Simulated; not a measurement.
# Se4Ga2, a composed functional: a self-consistent calculation at fixed positions

Program: an electronic-structure code (development build), plane waves with its own PAW datasets. The cell is a crystal's, with a point defect. It was generated, and needn't be a real material.

## Input

Lengths are in Å, energies in eV and positions fractional. Keys for the starting density, mixing and convergence are left out.

```yaml
crystal:
  lattice:
    - [-0.131441, 5.615865, -0.01994]
    - [5.581833, -0.131441, -0.01136]
    - [2.735963, 2.761112, -5.283347]
  atoms:
    - { symbol: Se, position: [0.398508, 0.379497, 0.742044] }
    - { symbol: Se, position: [0.622816, 0.142152, 0.266021] }
    - { symbol: Se, position: [0.864768, 0.852764, 0.736631] }
    - { symbol: Se, position: [0.117009, 0.629634, 0.20358] }
    - { symbol: Ga, position: [0.734141, 0.21499, 0.513698] }
    - { symbol: Ga, position: [0.021851, 0.039765, 0.025318] }
kpoints:
  mp_grid: { grid: [2, 2, 2], shift: [0, 0, 0] }
magnetization:
  spin_polarized: false
scf:
  occupations: { method: fermi_dirac }
hamiltonian:
  pseudopotentials: { kind: paw }
  xc:
    exchange: pbe
    correlation: pbe
    exx: { coeff: 0.236, omega: 0.175 }
basis:
  ecutwfc: 420
```

## Result

The hybrid ran on the mesh above. Its free energy and density were then corrected to a 4×4×4 mesh, by adding the change that a PBE run showed between the two meshes.

- Free energy: -29448.8070 eV per cell, -4908.1345 eV per atom (its zero depends on the PAW datasets)
- Valence electrons: 90
- k-points at the start of the run: 8
- Spin: not polarised

Electrons near each atom are the smooth valence density's integral over a sphere (radii in Å: Se 1.40, Ga 1.40). The spheres may overlap, only waves up to 11 Å⁻¹ are summed, and the values aren't ionic charges.

| Atom | Electrons |
|---|---|
| Se 1 | 15.07 |
| Se 2 | 15.13 |
| Se 3 | 14.83 |
| Se 4 | 14.95 |
| Ga 5 | 12.51 |
| Ga 6 | 12.20 |

Long-wave Fourier components of the smooth valence density, as its integral over the cell times exp(-iG·r), in electrons:

| h k l | d, Å | Re | Im |
|---|---|---|---|
| 0 0 1 | 5.268 | 0.61 | -0.20 |
| 1 0 1 | 4.968 | 13.0 | -20.2 |
| 0 1 1 | 4.938 | 2.29 | 8.72 |
| 1 0 0 | 4.938 | 8.09 | 11.9 |
| 0 1 0 | 4.920 | 10.5 | -12.6 |
| 1 -1 0 | 4.052 | -0.02 | -2.63 |
| 1 1 1 | 3.866 | -1.48 | -8.21 |
| 1 -1 1 | 3.215 | 14.8 | 42.1 |
| 1 -1 -1 | 3.208 | 14.8 | -42.3 |
| 1 1 2 | 3.129 | 22.5 | -46.0 |
| 1 1 0 | 3.105 | 17.8 | 43.5 |
| 1 0 2 | 2.987 | 6.42 | -4.32 |
| 0 1 2 | 2.978 | 15.7 | -7.99 |
| 1 0 -1 | 2.967 | 14.4 | -10.3 |

This state isn't known to be the ground state.
